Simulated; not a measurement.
# Yb2Ba3TeO5, r2SCAN: a self-consistent calculation at fixed positions

Program: an electronic-structure code (development build), plane waves with its own PAW datasets. The cell is disordered. It was generated, and needn't be a real material.

## Input

Lengths are in Å, energies in eV and positions fractional. Keys for the starting density, mixing and convergence are left out.

```yaml
crystal:
  lattice:
    - [6.462785, 0.377167, -0.222816]
    - [0.256454, 5.831852, 0.130858]
    - [-0.16491, -0.661155, 6.443251]
  atoms:
    - { symbol: Yb, position: [0.460288, 0.062554, 0.532] }
    - { symbol: Yb, position: [0.645623, 0.537194, 0.442252] }
    - { symbol: Ba, position: [0.298353, 0.653853, 0.818316] }
    - { symbol: Ba, position: [0.567257, 0.137242, 0.043132] }
    - { symbol: Ba, position: [0.140005, 0.466499, 0.289919] }
    - { symbol: Te, position: [0.886803, 0.369713, 0.810712] }
    - { symbol: O, position: [0.216412, 0.883331, 0.185364] }
    - { symbol: O, position: [0.814937, 0.933792, 0.7519] }
    - { symbol: O, position: [0.059714, 0.091232, 0.041275] }
    - { symbol: O, position: [0.081222, 0.031128, 0.554724] }
    - { symbol: O, position: [0.857048, 0.152678, 0.415237] }
kpoints:
  mp_grid: { grid: [3, 3, 3], shift: [0.0, 0.0, 0.0] }
magnetization:
  spin_polarized: false
scf:
  occupations: { method: fermi_dirac, width: 0.0107 }
  lower_state_search: standard
hamiltonian:
  pseudopotentials: { kind: paw }
  xc: r2scan
basis:
  ecutwfc: 500
```

## Result

- Free energy: -55335.4825 eV per cell, -5030.4984 eV per atom (its zero depends on the PAW datasets)
- Energy extrapolated to zero smearing: -55335.4804 eV per cell
- Valence electrons: 124
- k-points at the start of the run: 14
- Spin: not polarised

Electrons near each atom are the smooth valence density's integral over a sphere (radii in Å: Yb 1.40, Ba 1.40, Te 1.40, O 0.95). The spheres may overlap, only waves up to 11 Å⁻¹ are summed, and the values aren't ionic charges.

| Atom | Electrons |
|---|---|
| Yb 1 | 22.09 |
| Yb 2 | 22.14 |
| Ba 3 | 7.42 |
| Ba 4 | 7.45 |
| Ba 5 | 7.43 |
| Te 6 | 14.07 |
| O 7 | 5.47 |
| O 8 | 5.41 |
| O 9 | 5.42 |
| O 10 | 5.40 |
| O 11 | 5.44 |

Long-wave Fourier components of the smooth valence density, as its integral over the cell times exp(-iG·r), in electrons:

| h k l | d, Å | Re | Im |
|---|---|---|---|
| 0 0 1 | 6.447 | -30.1 | 5.24 |
| 1 0 0 | 6.434 | -10.4 | 10.3 |
| 0 1 0 | 5.793 | 6.22 | -16.8 |
| 1 0 -1 | 4.692 | 32.2 | -15.8 |
| 1 1 0 | 4.527 | 4.33 | -22.3 |
| 0 1 -1 | 4.478 | -4.02 | -3.14 |
| 1 0 1 | 4.428 | 17.8 | -5.61 |
| 0 1 1 | 4.157 | 2.15 | 5.80 |
| 1 -1 0 | 4.112 | -12.8 | -12.3 |
| 1 1 -1 | 3.891 | 9.95 | 16.1 |
| 1 1 1 | 3.544 | 6.81 | 6.12 |
| 1 -1 1 | 3.493 | -13.6 | 6.85 |
| 1 -1 -1 | 3.442 | 0.02 | 26.6 |
| 0 0 2 | 3.224 | 20.8 | 9.84 |

This state isn't known to be the ground state.
